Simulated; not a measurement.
# LiAgLu6, a composed functional: a self-consistent calculation at fixed positions

Program: an electronic-structure code (development build), plane waves with its own PAW datasets. The cell is disordered. It was generated, and needn't be a real material.

## Input

Lengths are in Å, energies in eV and positions fractional. Keys for the starting density, mixing and convergence are left out.

```yaml
crystal:
  lattice:
    - [5.914586, 0.315706, -0.683323]
    - [-0.776082, 6.503983, -1.200525]
    - [-0.914685, -0.783577, 5.955488]
  atoms:
    - { symbol: Li, position: [0.194382, 0.297197, 0.516246] }
    - { symbol: Ag, position: [0.295935, 0.589212, 0.337328] }
    - { symbol: Lu, position: [0.102986, 0.693533, 0.786535] }
    - { symbol: Lu, position: [0.485555, 0.960311, 0.253257] }
    - { symbol: Lu, position: [0.548008, 0.952317, 0.76397] }
    - { symbol: Lu, position: [0.734514, 0.403689, 0.327274] }
    - { symbol: Lu, position: [0.065652, 0.179468, 0.00655] }
    - { symbol: Lu, position: [0.631744, 0.506188, 0.840014] }
kpoints:
  mp_grid: { grid: [3, 3, 3], shift: [0.0, 0.5, 0.5] }
magnetization:
  spin_polarized: false
scf:
  occupations: { method: methfessel_paxton, width: 0.085 }
  lower_state_search: "off"
hamiltonian:
  pseudopotentials: { kind: paw }
  xc: { exchange: { slater: 0.38, pbe: 0.62 }, correlation: lda }
basis:
  ecutwfc: 420
```

## Result

- Free energy: -95931.7922 eV per cell, -11991.4740 eV per atom (its zero depends on the PAW datasets)
- Energy extrapolated to zero smearing: -95931.7930 eV per cell
- Valence electrons: 172
- k-points at the start of the run: 14
- Spin: not polarised

Electrons near each atom are the smooth valence density's integral over a sphere (radii in Å: Li 1.40, Ag 1.40, Lu 1.40). The spheres may overlap, only waves up to 11 Å⁻¹ are summed, and the values aren't ionic charges.

| Atom | Electrons |
|---|---|
| Li 1 | 2.86 |
| Ag 2 | 18.17 |
| Lu 3 | 22.98 |
| Lu 4 | 22.99 |
| Lu 5 | 22.99 |
| Lu 6 | 22.96 |
| Lu 7 | 22.89 |
| Lu 8 | 22.92 |

Long-wave Fourier components of the smooth valence density, as its integral over the cell times exp(-iG·r), in electrons:

| h k l | d, Å | Re | Im |
|---|---|---|---|
| 0 1 0 | 6.329 | -11.1 | 7.74 |
| 1 0 0 | 5.695 | -26.2 | 2.10 |
| 0 0 1 | 5.568 | 18.7 | 5.50 |
| 0 1 -1 | 5.017 | 38.7 | -11.6 |
| 1 0 -1 | 4.735 | 20.1 | -12.2 |
| 1 -1 0 | 4.536 | -37.2 | 1.20 |
| 1 1 -1 | 4.108 | 15.8 | -15.6 |
| 1 1 0 | 3.984 | 2.58 | -27.6 |
| 0 1 1 | 3.658 | -10.5 | -8.27 |
| 1 -1 -1 | 3.539 | 10.2 | -6.63 |
| 1 0 1 | 3.501 | 11.5 | 7.01 |
| 1 -1 1 | 3.495 | 31.7 | 12.7 |
| 0 2 -1 | 3.209 | -23.1 | -9.61 |
| 0 2 0 | 3.164 | 33.5 | -2.17 |

This state isn't known to be the ground state.
